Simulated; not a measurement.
# Sb4Rb4Mn4, PBE: a self-consistent calculation at fixed positions

Program: an electronic-structure code (development build), plane waves with its own PAW datasets. The cell is disordered. It was generated, and needn't be a real material.

## Input

Lengths are in Å, energies in eV and positions fractional. Keys for the starting density, mixing and convergence are left out.

```yaml
crystal:
  lattice:
    - [6.285883, -0.058414, -0.17476]
    - [-1.406687, 8.087896, -0.397724]
    - [-0.687083, 0.835083, 7.814928]
  atoms:
    - { symbol: Sb, position: [0.948239, 0.171704, 0.423451] }
    - { symbol: Sb, position: [0.309036, 0.610531, 0.482941] }
    - { symbol: Sb, position: [0.05986, 0.773206, 0.678512] }
    - { symbol: Sb, position: [0.560211, 0.263954, 0.804443] }
    - { symbol: Rb, position: [0.421541, 0.031873, 0.461753] }
    - { symbol: Rb, position: [0.778452, 0.551978, 0.358549] }
    - { symbol: Rb, position: [0.23866, 0.363457, 0.114293] }
    - { symbol: Rb, position: [0.580997, 0.730409, 0.855614] }
    - { symbol: Mn, position: [0.687147, 0.051194, 0.111589] }
    - { symbol: Mn, position: [0.994125, 0.367713, 0.714561] }
    - { symbol: Mn, position: [0.241304, 0.781598, 0.138148] }
    - { symbol: Mn, position: [0.034605, 0.012649, 0.917978] }
kpoints:
  mp_grid: { grid: [3, 3, 3], shift: [0.0, 0.0, 0.0] }
magnetization:
  spin_polarized: false
scf:
  occupations: { method: fermi_dirac }
  lower_state_search: "off"
hamiltonian:
  pseudopotentials: { kind: paw }
  xc: pbe
basis:
  ecutwfc: 420
```

## Result

- Free energy: -54588.1891 eV per cell, -4549.0158 eV per atom (its zero depends on the PAW datasets)
- Energy extrapolated to zero smearing: -54587.6713 eV per cell
- Valence electrons: 156
- k-points at the start of the run: 14
- Spin: not polarised

Electrons near each atom are the smooth valence density's integral over a sphere (radii in Å: Sb 1.40, Rb 1.40, Mn 1.40). The spheres may overlap, only waves up to 11 Å⁻¹ are summed, and the values aren't ionic charges.

| Atom | Electrons |
|---|---|
| Sb 1 | 13.03 |
| Sb 2 | 13.09 |
| Sb 3 | 13.04 |
| Sb 4 | 12.95 |
| Rb 5 | 7.53 |
| Rb 6 | 7.51 |
| Rb 7 | 7.49 |
| Rb 8 | 7.51 |
| Mn 9 | 13.88 |
| Mn 10 | 13.92 |
| Mn 11 | 13.88 |
| Mn 12 | 13.88 |

Long-wave Fourier components of the smooth valence density, as the integral over the cell of the density times exp(-iG·r), in electrons:

| h k l | d, Å | Re | Im |
|---|---|---|---|
| 0 1 0 | 8.076 | 11.8 | -2.79 |
| 0 0 1 | 7.826 | 0.07 | 11.5 |
| 1 0 0 | 6.153 | 19.2 | -11.3 |
| 0 1 1 | 5.771 | 28.2 | -8.99 |
| 0 1 -1 | 5.480 | 15.4 | 6.75 |
| 1 -1 0 | 5.359 | -21.4 | 13.5 |
| 1 0 -1 | 5.104 | -4.56 | -6.30 |
| 1 -1 -1 | 4.706 | -6.36 | -11.0 |
| 1 0 1 | 4.608 | -11.0 | 17.0 |
| 1 1 0 | 4.532 | 29.1 | 6.32 |
| 1 -1 1 | 4.184 | 25.3 | 2.09 |
| 0 2 0 | 4.038 | -12.7 | -8.67 |
| 1 1 -1 | 4.007 | 5.16 | 12.5 |
| 0 0 2 | 3.913 | 0.32 | -1.02 |

This state isn't known to be the ground state. Spin polarisation was switched off, and a magnetic state may lie much lower.
